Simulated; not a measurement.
# Rh2Nd2, r2SCAN: a self-consistent calculation at fixed positions

Program: an electronic-structure code (development build), plane waves with its own PAW datasets. The cell is a known structure type with other elements put in, at an estimated volume. It was generated, and needn't be a real material.

## Input

Lengths are in Å, energies in eV and positions fractional. Keys for the starting density, mixing and convergence are left out.

```yaml
crystal:
  lattice:
    - [4.78942697, 0.0, 0.0]
    - [0.0, 4.78942697, 0.0]
    - [0.0, 0.0, 3.8494467]
  atoms:
    - { symbol: Rh, position: [0.0, 0.0, 0.0], spin: 1.0 }
    - { symbol: Nd, position: [0.0, 0.5, 0.5], spin: 3.0 }
    - { symbol: Nd, position: [0.5, 0.0, 0.5], spin: 3.0 }
    - { symbol: Rh, position: [0.5, 0.5, 0.0], spin: 1.0 }
kpoints:
  mp_grid: { grid: [4, 4, 5], shift: [0.0, 0.0, 0.5] }
magnetization:
  spin_polarized: true
scf:
  occupations: { method: gaussian, width: 0.0498 }
hamiltonian:
  pseudopotentials: { kind: paw }
  xc: r2scan
basis:
  ecutwfc: 500
```

## Result

- Free energy: -27523.6995 eV per cell, -6880.9249 eV per atom (its zero depends on the PAW datasets)
- Energy extrapolated to zero smearing: -27523.6977 eV per cell
- Valence electrons: 62
- k-points at the start of the run: 42 (the crystal's symmetry wasn't imposed)
- Spin: collinear
- Total spin moment of the cell: about 6.4 μB

Electrons near each atom are the smooth valence density's integral over a sphere (radii in Å: Rh 1.40, Nd 1.40). The spheres may overlap, only waves up to 11 Å⁻¹ are summed, and the values aren't ionic charges. The spin moments are the program's own, from other spheres that don't overlap.

| Atom | Electrons | Spin moment, μB |
|---|---|---|
| Rh 1 | 16.21 | -0.21 |
| Nd 2 | 11.59 | 3.18 |
| Nd 3 | 11.59 | 3.18 |
| Rh 4 | 16.21 | -0.21 |

Long-wave Fourier components of the smooth valence density, as the integral over the cell of the density times exp(-iG·r), in electrons:

| h k l | d, Å | Re | Im |
|---|---|---|---|
| 0 0 1 | 3.849 | 8.68 | 0.00 |
| 1 1 0 | 3.387 | 8.62 | 0.00 |
| 1 -1 0 | 3.387 | 8.62 | 0.00 |
| 1 1 1 | 2.543 | 28.6 | 0.00 |
| 1 1 -1 | 2.543 | 28.6 | 0.00 |
| 1 -1 1 | 2.543 | 28.6 | 0.00 |
| 1 -1 -1 | 2.543 | 28.6 | 0.00 |
| 0 2 0 | 2.395 | 26.4 | 0.00 |
| 2 0 0 | 2.395 | 26.4 | 0.00 |
| 0 2 1 | 2.033 | 6.86 | 0.00 |
| 0 2 -1 | 2.033 | 6.86 | 0.00 |
| 2 0 1 | 2.033 | 6.89 | 0.00 |
| 2 0 -1 | 2.033 | 6.89 | 0.00 |
| 0 0 2 | 1.925 | 18.0 | 0.00 |

This state isn't known to be the ground state. An open f shell has many self-consistent states, and a run often ends in a higher one.
